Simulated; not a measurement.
# Li2PbSiS4, a composed functional: a self-consistent calculation at fixed positions

Program: an electronic-structure code (development build), plane waves with its own PAW datasets. The cell is strained, with displaced atoms. It was generated, and needn't be a real material.

## Input

Lengths are in Å, energies in eV and positions fractional. Keys for the starting density, mixing and convergence are left out.

```yaml
crystal:
  lattice:
    - [-3.26838, 3.117025, 3.928425]
    - [3.160655, -3.214648, 3.919983]
    - [3.111587, 3.057855, -4.009996]
  atoms:
    - { symbol: Li, position: [0.748302, 0.242931, 0.477187] }
    - { symbol: Li, position: [0.238655, 0.736955, 0.47607] }
    - { symbol: Pb, position: [0.491648, 0.508136, 0.971952] }
    - { symbol: Si, position: [0.030587, 0.994464, 0.005821] }
    - { symbol: S, position: [0.35716, 0.360345, 0.380466] }
    - { symbol: S, position: [0.64949, 0.040412, 0.996674] }
    - { symbol: S, position: [0.985222, 0.979757, 0.612503] }
    - { symbol: S, position: [0.061348, 0.672856, 0.004745] }
kpoints:
  mp_grid: { grid: [4, 4, 4], shift: [0.5, 0.0, 0.0] }
magnetization:
  spin_polarized: false
scf:
  occupations: { method: fermi_dirac, width: 0.0608 }
  lower_state_search: "off"
hamiltonian:
  pseudopotentials: { kind: paw }
  xc: { exchange: { slater: 0.22, pbe: 0.78 }, correlation: lyp }
basis:
  ecutwfc: 420
```

## Result

- Free energy: -16413.4596 eV per cell, -2051.6824 eV per atom (its zero depends on the PAW datasets)
- Energy extrapolated to zero smearing: -16413.4596 eV per cell
- Valence electrons: 48
- k-points at the start of the run: 32
- Spin: not polarised

Electrons near each atom are the smooth valence density's integral over a sphere (radii in Å: Li 1.40, Pb 1.40, Si 1.40, S 1.32). The spheres may overlap, only waves up to 11 Å⁻¹ are summed, and the values aren't ionic charges.

| Atom | Electrons |
|---|---|
| Li 1 | 3.03 |
| Li 2 | 3.08 |
| Pb 3 | 11.85 |
| Si 4 | 4.33 |
| S 5 | 5.58 |
| S 6 | 5.38 |
| S 7 | 5.45 |
| S 8 | 5.62 |

Long-wave Fourier components of the smooth valence density, as its integral over the cell times exp(-iG·r), in electrons:

| h k l | d, Å | Re | Im |
|---|---|---|---|
| 1 0 -1 | 4.966 | -5.42 | 0.53 |
| 0 1 -1 | 4.912 | -4.34 | 2.45 |
| 0 1 0 | 4.827 | -4.41 | 0.56 |
| 1 0 0 | 4.787 | -4.96 | -2.10 |
| 1 -1 0 | 4.511 | 9.59 | 0.56 |
| 0 0 1 | 4.287 | 9.39 | 0.81 |
| 1 1 -1 | 3.922 | 0.59 | -0.61 |
| 1 -1 -1 | 3.132 | 3.89 | -1.32 |
| 1 -1 1 | 3.084 | 3.68 | 2.17 |
| 2 0 -1 | 2.962 | 10.2 | -9.80 |
| 0 2 -1 | 2.958 | 9.66 | -9.95 |
| 1 1 -2 | 2.951 | 12.6 | 5.11 |
| 1 1 0 | 2.840 | 12.3 | 7.85 |
| 2 -1 -1 | 2.692 | -7.47 | -4.33 |

This state isn't known to be the ground state.
